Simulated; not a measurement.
# AsLu, HSE06: a self-consistent calculation at fixed positions

Program: an electronic-structure code (development build), plane waves with its own PAW datasets. The cell is a known structure type with other elements put in, then strained and with its atoms displaced. It was generated, and needn't be a real material.

## Input

Lengths are in Å, energies in eV and positions fractional. Keys for the starting density, mixing and convergence are left out.

```yaml
crystal:
  lattice:
    - [-0.015385, 2.870277, 2.79109]
    - [2.842903, -0.042938, 2.818643]
    - [2.790639, 2.845566, 0.009326]
  atoms:
    - { symbol: As, position: [0.504686, 0.561675, 0.464911] }
    - { symbol: Lu, position: [0.006294, 0.005355, 0.965829] }
kpoints:
  mp_grid: { grid: [3, 3, 3], shift: [0, 0, 0] }
magnetization:
  spin_polarized: false
scf:
  occupations: { method: cold, width: 0.0227 }
hamiltonian:
  pseudopotentials: { kind: paw }
  xc: hse06
basis:
  ecutwfc: 420
```

## Result

The hybrid ran on the mesh above. Its free energy and density were then corrected to a 6×5×6 mesh, by adding the change that a PBE run showed between the two meshes.

- Free energy: -19592.5493 eV per cell, -9796.2746 eV per atom (its zero depends on the PAW datasets)
- Valence electrons: 40
- k-points at the start of the run: 14
- Spin: not polarised

Electrons near each atom are the smooth valence density's integral over a sphere (radii in Å: As 1.40, Lu 1.40). The spheres may overlap, only waves up to 11 Å⁻¹ are summed, and the values aren't ionic charges.

| Atom | Electrons |
|---|---|
| As 1 | 14.41 |
| Lu 2 | 22.84 |

Long-wave Fourier components of the smooth valence density, as its integral over the cell times exp(-iG·r), in electrons:

| h k l | d, Å | Re | Im |
|---|---|---|---|
| 0 1 0 | 3.320 | 8.06 | 3.54 |
| 1 0 0 | 3.276 | 7.23 | -0.40 |
| 1 1 1 | 3.254 | 7.26 | 4.66 |
| 0 0 1 | 3.239 | 7.07 | 1.48 |
| 1 0 1 | 2.879 | 26.2 | 4.80 |
| 0 1 1 | 2.824 | 25.9 | 1.32 |
| 1 1 0 | 2.800 | 25.2 | -5.14 |
| 1 -1 0 | 2.040 | 19.6 | 2.46 |
| 0 1 -1 | 2.013 | 18.1 | -7.20 |
| 1 2 1 | 2.001 | 18.4 | -2.59 |
| 2 1 1 | 2.001 | 19.4 | -0.30 |
| 1 1 2 | 1.992 | 18.8 | 4.55 |
| 1 0 -1 | 1.975 | 18.8 | -4.85 |
| 1 -1 1 | 1.745 | 5.47 | -1.10 |

This state isn't known to be the ground state.
